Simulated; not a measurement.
# Sr2HgScO6, PBE: a self-consistent calculation at fixed positions

Program: an electronic-structure code (development build), plane waves with its own PAW datasets. The cell is a crystal's, with a point defect. It was generated, and needn't be a real material.

## Input

Lengths are in Å, energies in eV and positions fractional. Keys for the starting density, mixing and convergence are left out.

```yaml
crystal:
  lattice:
    - [-0.014717, 4.073207, 4.083602]
    - [4.048536, -0.005484, 4.074369]
    - [4.086828, 4.102266, -0.043776]
  atoms:
    - { symbol: Sr, position: [0.213416, 0.292991, 0.239214] }
    - { symbol: Sr, position: [0.759836, 0.677317, 0.802986] }
    - { symbol: Hg, position: [0.003172, 0.026966, 0.970781] }
    - { symbol: Sc, position: [0.451528, 0.492944, 0.537688] }
    - { symbol: O, position: [0.775012, 0.200821, 0.238234] }
    - { symbol: O, position: [0.260666, 0.757062, 0.226051] }
    - { symbol: O, position: [0.200846, 0.784562, 0.772307] }
    - { symbol: O, position: [0.804541, 0.246858, 0.702975] }
    - { symbol: O, position: [0.241603, 0.224334, 0.778928] }
    - { symbol: O, position: [0.760666, 0.699411, 0.251077] }
kpoints:
  mp_grid: { grid: [4, 4, 4], shift: [0.0, 0.0, 0.5] }
magnetization:
  spin_polarized: false
scf:
  occupations: { method: fermi_dirac }
  lower_state_search: "off"
hamiltonian:
  pseudopotentials: { kind: paw }
  xc: pbe
basis:
  ecutwfc: 420
```

## Result

- Free energy: -26442.2598 eV per cell, -2644.2260 eV per atom (its zero depends on the PAW datasets)
- Energy extrapolated to zero smearing: -26442.2149 eV per cell
- Valence electrons: 87
- k-points at the start of the run: 32
- Spin: not polarised

Electrons near each atom are the smooth valence density's integral over a sphere (radii in Å: Sr 1.40, Hg 1.40, Sc 1.40, O 0.95). The spheres may overlap, only waves up to 11 Å⁻¹ are summed, and the values aren't ionic charges.

| Atom | Electrons |
|---|---|
| Sr 1 | 8.04 |
| Sr 2 | 8.03 |
| Hg 3 | 20.21 |
| Sc 4 | 9.97 |
| O 5 | 5.74 |
| O 6 | 5.63 |
| O 7 | 5.80 |
| O 8 | 5.70 |
| O 9 | 5.86 |
| O 10 | 5.58 |

Long-wave Fourier components of the smooth valence density, as its integral over the cell times exp(-iG·r), in electrons:

| h k l | d, Å | Re | Im |
|---|---|---|---|
| 0 0 1 | 4.764 | 11.7 | 4.05 |
| 1 0 0 | 4.719 | 14.6 | -2.69 |
| 0 1 0 | 4.705 | 4.81 | -3.47 |
| 1 1 1 | 4.697 | 8.55 | -0.99 |
| 1 1 0 | 4.101 | 20.3 | -5.74 |
| 1 0 1 | 4.090 | 21.1 | 2.74 |
| 0 1 1 | 4.075 | 20.9 | 2.75 |
| 1 0 -1 | 2.909 | 16.4 | -2.54 |
| 0 1 -1 | 2.908 | 16.0 | -0.87 |
| 1 1 2 | 2.895 | 17.9 | -1.57 |
| 2 1 1 | 2.884 | 17.4 | 5.35 |
| 1 -1 0 | 2.879 | 17.4 | 2.61 |
| 1 2 1 | 2.872 | 18.3 | -4.31 |
| 1 1 -1 | 2.487 | 1.24 | -7.01 |

This state isn't known to be the ground state.
